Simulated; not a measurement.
# Se4Ce2Rb2, PBE: a self-consistent calculation at fixed positions

Program: an electronic-structure code (development build), plane waves with its own PAW datasets. The cell matches entry 4318770 of the Crystallography Open Database, at 1.021 times its volume per atom.

## Input

Lengths are in Å, energies in eV and positions fractional. Keys for the starting density, mixing and convergence are left out.

```yaml
crystal:
  lattice:
    - [2.20897221, 1.27534625, 7.94040746]
    - [-2.20897221, 1.27534625, 7.94040746]
    - [0.0, -5.10140514, 15.88081493]
  atoms:
    - { symbol: Se, position: [0.2345, 0.2345, 0.11725] }
    - { symbol: Se, position: [0.2345, 0.2345, 0.61725] }
    - { symbol: Se, position: [0.7655, 0.7655, 0.38275] }
    - { symbol: Se, position: [0.7655, 0.7655, 0.88275] }
    - { symbol: Ce, position: [0.5, 0.5, 0.25], spin: 1, spin_axis: [0.32837, 0.88715, 0.32427] }
    - { symbol: Ce, position: [0.5, 0.5, 0.75], spin: 1, spin_axis: [-0.88102, -0.07223, -0.46754] }
    - { symbol: Rb, position: [0.0, 0.0, 0.0] }
    - { symbol: Rb, position: [0.0, 0.0, 0.5] }
kpoints:
  mp_grid: { grid: [5, 5, 3], shift: [0.0, 0.0, 0.0] }
magnetization:
  noncollinear: true
  spin_orbit: false
scf:
  occupations: { method: fermi_dirac }
hamiltonian:
  pseudopotentials: { kind: paw }
  xc: pbe
basis:
  ecutwfc: 420
```

## Result

- Free energy: -41575.8505 eV per cell, -5196.9813 eV per atom (its zero depends on the PAW datasets)
- Energy extrapolated to zero smearing: -41575.6783 eV per cell
- Valence electrons: 106
- k-points at the start of the run: 24
- Spin: spinor wavefunctions
- Total spin moment of the cell: about (-1.1, 1.6, -0.3) μB

Electrons near each atom are the smooth valence density's integral over a sphere (radii in Å: Se 1.40, Ce 1.40, Rb 1.40). The spheres may overlap, only waves up to 11 Å⁻¹ are summed, and the values aren't ionic charges. The spin moments are the program's own, under a smooth weight round each atom that overlaps its neighbours', so an atom can show some of a neighbour's spin and they needn't add up to the total.

| Atom | Electrons | Spin moment (x, y, z), μB |
|---|---|---|
| Se 1 | 15.09 | 0.01, -0.01, 0.00 |
| Se 2 | 15.09 | 0.01, -0.01, 0.00 |
| Se 3 | 15.09 | 0.01, -0.01, 0.00 |
| Se 4 | 15.09 | 0.01, -0.01, 0.00 |
| Ce 5 | 9.28 | -0.50, 0.74, -0.13 |
| Ce 6 | 9.28 | -0.50, 0.74, -0.13 |
| Rb 7 | 7.48 | 0.00, 0.00, 0.00 |
| Rb 8 | 7.48 | 0.00, 0.00, 0.00 |

Long-wave Fourier components of the smooth valence density, as its integral over the cell times exp(-iG·r), in electrons:

| h k l | d, Å | Re | Im |
|---|---|---|---|
| 1 1 2 | 7.940 | -22.2 | 0.00 |
| 2 2 4 | 3.970 | -18.3 | 0.00 |
| 0 1 0 | 3.778 | 3.06 | 0.00 |
| 1 0 0 | 3.778 | 3.06 | 0.00 |
| 0 0 2 | 3.778 | 3.06 | 0.00 |
| 0 1 2 | 3.643 | -25.8 | 0.00 |
| 1 0 2 | 3.643 | -25.8 | 0.00 |
| 1 1 0 | 3.643 | -25.8 | 0.00 |
| 1 2 2 | 3.219 | 61.7 | 0.00 |
| 2 1 2 | 3.219 | 61.7 | 0.00 |
| 1 1 4 | 3.219 | 61.7 | 0.00 |
| 1 2 4 | 2.983 | 19.5 | 0.00 |
| 2 1 4 | 2.983 | 19.5 | 0.00 |
| 2 2 2 | 2.983 | 19.5 | 0.00 |

This state isn't known to be the ground state. An open f shell has many self-consistent states, and a run often ends in a higher one.
